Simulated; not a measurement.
# YPd, a composed functional: a self-consistent calculation at fixed positions

Program: an electronic-structure code (development build), plane waves with its own PAW datasets. The cell is a known structure type with other elements put in, at an estimated volume. It was generated, and needn't be a real material.

## Input

Lengths are in Å, energies in eV and positions fractional. Keys for the starting density, mixing and convergence are left out.

```yaml
crystal:
  lattice:
    - [0.0, 2.651679, 2.651679]
    - [2.651679, 0.0, 2.651679]
    - [2.651679, 2.651679, 0.0]
  atoms:
    - { symbol: "Y", position: [0.5, 0.5, 0.5] }
    - { symbol: Pd, position: [0.0, 0.0, 0.0] }
kpoints:
  mp_grid: { grid: [6, 6, 6], shift: [0.0, 0.0, 0.0] }
magnetization:
  spin_polarized: false
scf:
  occupations: { method: fermi_dirac }
  lower_state_search: "off"
hamiltonian:
  pseudopotentials: { kind: paw }
  xc: { exchange: { pbe: 0.25, slater: 0.75 }, correlation: pbe }
basis:
  ecutwfc: 420
```

## Result

- Free energy: -10577.3078 eV per cell, -5288.6539 eV per atom (its zero depends on the PAW datasets)
- Energy extrapolated to zero smearing: -10577.2864 eV per cell
- Valence electrons: 29
- k-points at the start of the run: 16
- Spin: not polarised

Electrons near each atom are the smooth valence density's integral over a sphere (radii in Å: Y 1.40, Pd 1.40). The spheres may overlap, only waves up to 11 Å⁻¹ are summed, and the values aren't ionic charges.

| Atom | Electrons |
|---|---|
| Y 1 | 9.28 |
| Pd 2 | 17.64 |

Long-wave Fourier components of the smooth valence density, as the integral over the cell of the density times exp(-iG·r), in electrons:

| h k l | d, Å | Re | Im |
|---|---|---|---|
| 0 0 1 | 3.062 | 6.43 | 0.00 |
| 0 1 0 | 3.062 | 6.43 | 0.00 |
| 1 0 0 | 3.062 | 6.43 | 0.00 |
| 1 1 1 | 3.062 | 6.43 | 0.00 |
| 0 1 1 | 2.652 | 14.9 | 0.00 |
| 1 0 1 | 2.652 | 14.9 | 0.00 |
| 1 1 0 | 2.652 | 14.9 | 0.00 |
| 0 1 -1 | 1.875 | 9.08 | 0.00 |
| 1 0 -1 | 1.875 | 9.08 | 0.00 |
| 1 1 2 | 1.875 | 9.08 | 0.00 |
| 1 2 1 | 1.875 | 9.08 | 0.00 |
| 1 -1 0 | 1.875 | 9.08 | 0.00 |
| 2 1 1 | 1.875 | 9.08 | 0.00 |
| 0 1 2 | 1.599 | 3.28 | 0.00 |

This state isn't known to be the ground state.
